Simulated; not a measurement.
# Tb2Si2Sm2, r2SCAN: a self-consistent calculation at fixed positions

Program: an electronic-structure code (development build), plane waves with its own PAW datasets. The cell is a known structure type with other elements put in, at an estimated volume. It was generated, and needn't be a real material.

## Input

Lengths are in Å, energies in eV and positions fractional. Keys for the starting density, mixing and convergence are left out.

```yaml
crystal:
  lattice:
    - [0.0, 4.41767453, 0.0]
    - [4.41767453, 0.0, 0.0]
    - [2.20883726, 2.20883726, -8.0774395]
  atoms:
    - { symbol: Tb, position: [0.5, 0.0, 0.0] }
    - { symbol: Tb, position: [0.0, 0.5, 0.0] }
    - { symbol: Si, position: [0.12, 0.12, 0.76] }
    - { symbol: Si, position: [0.88, 0.88, 0.24] }
    - { symbol: Sm, position: [0.3249, 0.3249, 0.3502] }
    - { symbol: Sm, position: [0.6751, 0.6751, 0.6498] }
kpoints:
  mp_grid: { grid: [4, 4, 3], shift: [0.5, 0.5, 0.0] }
magnetization:
  spin_polarized: false
scf:
  occupations: { method: fermi_dirac }
  lower_state_search: standard
hamiltonian:
  pseudopotentials: { kind: paw }
  xc: r2scan
basis:
  ecutwfc: 500
```

## Result

- Free energy: -37690.1481 eV per cell, -6281.6913 eV per atom (its zero depends on the PAW datasets)
- Energy extrapolated to zero smearing: -37689.9058 eV per cell
- Valence electrons: 78
- k-points at the start of the run: 16
- Spin: not polarised

Electrons near each atom are the smooth valence density's integral over a sphere (radii in Å: Tb 1.40, Si 1.40, Sm 1.40). The spheres may overlap, only waves up to 11 Å⁻¹ are summed, and the values aren't ionic charges.

| Atom | Electrons |
|---|---|
| Tb 1 | 16.99 |
| Tb 2 | 16.99 |
| Si 3 | 3.34 |
| Si 4 | 3.34 |
| Sm 5 | 13.64 |
| Sm 6 | 13.64 |

Long-wave Fourier components of the smooth valence density, as its integral over the cell times exp(-iG·r), in electrons:

| h k l | d, Å | Re | Im |
|---|---|---|---|
| 0 0 1 | 8.077 | 18.5 | 0.00 |
| 0 1 1 | 4.261 | -6.98 | 0.00 |
| 1 0 1 | 4.261 | -6.98 | 0.00 |
| 0 1 0 | 4.261 | -7.00 | 0.00 |
| 1 0 0 | 4.261 | -7.00 | 0.00 |
| 0 0 2 | 4.039 | 17.0 | 0.00 |
| 0 1 2 | 3.415 | 17.1 | 0.00 |
| 0 1 -1 | 3.415 | 17.1 | 0.00 |
| 1 0 2 | 3.415 | 17.1 | 0.00 |
| 1 0 -1 | 3.415 | 17.1 | 0.00 |
| 1 1 1 | 3.124 | -3.25 | 0.00 |
| 1 -1 0 | 3.124 | -3.26 | 0.00 |
| 1 -1 1 | 2.913 | -32.4 | 0.00 |
| 1 -1 -1 | 2.913 | -32.4 | 0.00 |

This state isn't known to be the ground state.
